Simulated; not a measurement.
# NaDyO2, PBEsol: a self-consistent calculation at fixed positions

Program: an electronic-structure code (development build), plane waves with its own PAW datasets. The cell is disordered. It was generated, and needn't be a real material.

## Input

Lengths are in Å, energies in eV and positions fractional. Keys for the starting density, mixing and convergence are left out.

```yaml
crystal:
  lattice:
    - [3.780689, -0.420215, 0.289778]
    - [-0.028369, 3.705945, -0.251755]
    - [0.388841, 0.93748, 4.051391]
  atoms:
    - { symbol: Na, position: [0.217677, 0.132703, 0.788922] }
    - { symbol: Dy, position: [0.844262, 0.632137, 0.389535] }
    - { symbol: O, position: [0.621467, 0.779542, 0.897973] }
    - { symbol: O, position: [0.718365, 0.344413, 0.94637] }
kpoints:
  mp_grid: { grid: [5, 5, 5], shift: [0.0, 0.5, 0.5] }
magnetization:
  spin_polarized: false
scf:
  occupations: { method: fermi_dirac }
  lower_state_search: "off"
hamiltonian:
  pseudopotentials: { kind: paw }
  xc: pbesol
basis:
  ecutwfc: 420
```

## Result

- Free energy: -13089.2832 eV per cell, -3272.3208 eV per atom (its zero depends on the PAW datasets)
- Energy extrapolated to zero smearing: -13088.9021 eV per cell
- Valence electrons: 41
- k-points at the start of the run: 63
- Spin: not polarised

Electrons near each atom are the smooth valence density's integral over a sphere (radii in Å: Na 1.40, Dy 1.40, O 0.95). The spheres may overlap, only waves up to 11 Å⁻¹ are summed, and the values aren't ionic charges.

| Atom | Electrons |
|---|---|
| Na 1 | 8.71 |
| Dy 2 | 18.04 |
| O 3 | 5.55 |
| O 4 | 5.56 |

Long-wave Fourier components of the smooth valence density, as its integral over the cell times exp(-iG·r), in electrons:

| h k l | d, Å | Re | Im |
|---|---|---|---|
| 0 0 1 | 4.069 | -0.89 | 2.28 |
| 1 0 0 | 3.735 | 4.97 | 13.3 |
| 0 1 0 | 3.628 | -6.64 | 5.96 |
| 1 0 1 | 3.008 | 1.28 | -8.60 |
| 0 1 1 | 2.984 | 15.4 | 1.10 |
| 1 -1 0 | 2.820 | 7.70 | -14.5 |
| 1 0 -1 | 2.551 | -16.5 | 1.78 |
| 0 1 -1 | 2.496 | -3.09 | -15.9 |
| 1 1 0 | 2.429 | -13.9 | -10.0 |
| 1 -1 -1 | 2.333 | 3.00 | 3.38 |
| 1 1 1 | 2.329 | 13.1 | -0.36 |
| 1 -1 1 | 2.302 | -5.94 | 10.6 |
| 0 0 2 | 2.034 | -0.03 | 15.9 |
| 0 1 2 | 1.927 | -10.5 | -0.83 |

This state isn't known to be the ground state.
